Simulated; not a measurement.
# CsIO2F4Sn4, a composed functional: a self-consistent calculation at fixed positions

Program: an electronic-structure code (development build), plane waves with its own PAW datasets. The cell is a stack of two films. It was generated, and needn't be a real material.

## Input

Lengths are in Å, energies in eV and positions fractional. Keys for the starting density, mixing and convergence are left out.

```yaml
crystal:
  lattice:
    - [4.913797, -0.057598, 0.047302]
    - [0.400783, -6.408445, -0.223877]
    - [0.099692, 0.36659, 10.276871]
  atoms:
    - { symbol: Cs, position: [0.921371, 0.969974, 0.157129] }
    - { symbol: I, position: [0.417355, 0.461164, 0.147962] }
    - { symbol: O, position: [0.756254, 0.258871, 0.579738] }
    - { symbol: O, position: [0.398242, 0.511717, 0.710275] }
    - { symbol: F, position: [0.928525, 0.429941, 0.860003] }
    - { symbol: F, position: [0.292473, 0.030491, 0.652432] }
    - { symbol: F, position: [0.244616, 0.334029, 0.426091] }
    - { symbol: F, position: [0.888662, 0.74138, 0.643728] }
    - { symbol: Sn, position: [0.569335, 0.560833, 0.520275] }
    - { symbol: Sn, position: [0.609153, 0.198418, 0.769819] }
    - { symbol: Sn, position: [0.02438, 0.052104, 0.47654] }
    - { symbol: Sn, position: [0.125341, 0.707653, 0.822435] }
kpoints:
  mp_grid: { grid: [4, 3, 2], shift: [0.5, 0.5, 0.5] }
magnetization:
  spin_polarized: false
scf:
  occupations: { method: gaussian, width: 0.0172 }
  lower_state_search: "off"
hamiltonian:
  pseudopotentials: { kind: paw }
  xc: { exchange: { slater: 0.15, pbe: 0.85 }, correlation: lda }
basis:
  ecutwfc: 420
```

## Result

- Free energy: -41851.1085 eV per cell, -3487.5924 eV per atom (its zero depends on the PAW datasets)
- Energy extrapolated to zero smearing: -41851.1085 eV per cell
- Valence electrons: 122
- k-points at the start of the run: 12
- Spin: not polarised

Electrons near each atom are the smooth valence density's integral over a sphere (radii in Å: Cs 1.40, I 1.40, O 0.95, F 0.96, Sn 1.40). The spheres may overlap, only waves up to 11 Å⁻¹ are summed, and the values aren't ionic charges.

| Atom | Electrons |
|---|---|
| Cs 1 | 6.69 |
| I 2 | 15.12 |
| O 3 | 5.72 |
| O 4 | 5.68 |
| F 5 | 6.69 |
| F 6 | 6.70 |
| F 7 | 6.67 |
| F 8 | 6.70 |
| Sn 9 | 12.05 |
| Sn 10 | 12.05 |
| Sn 11 | 12.16 |
| Sn 12 | 12.19 |

Long-wave Fourier components of the smooth valence density, as its integral over the cell times exp(-iG·r), in electrons:

| h k l | d, Å | Re | Im |
|---|---|---|---|
| 0 0 1 | 10.256 | -21.1 | 26.7 |
| 0 1 0 | 6.391 | -16.6 | -10.1 |
| 0 1 -1 | 5.607 | -4.51 | 5.56 |
| 0 1 1 | 5.258 | -13.0 | 6.72 |
| 0 0 2 | 5.128 | -5.38 | -15.0 |
| 1 0 0 | 4.900 | -1.74 | -5.65 |
| 1 0 1 | 4.463 | -7.20 | 0.70 |
| 1 0 -1 | 4.380 | 5.97 | -7.13 |
| 0 1 -2 | 4.147 | -0.10 | -3.35 |
| 1 1 0 | 4.038 | 30.0 | 17.1 |
| 0 1 2 | 3.867 | 3.87 | -1.80 |
| 1 1 -1 | 3.790 | -0.61 | 19.2 |
| 1 -1 0 | 3.754 | 19.3 | -8.51 |
| 1 1 1 | 3.725 | -7.67 | 14.8 |

This state isn't known to be the ground state.
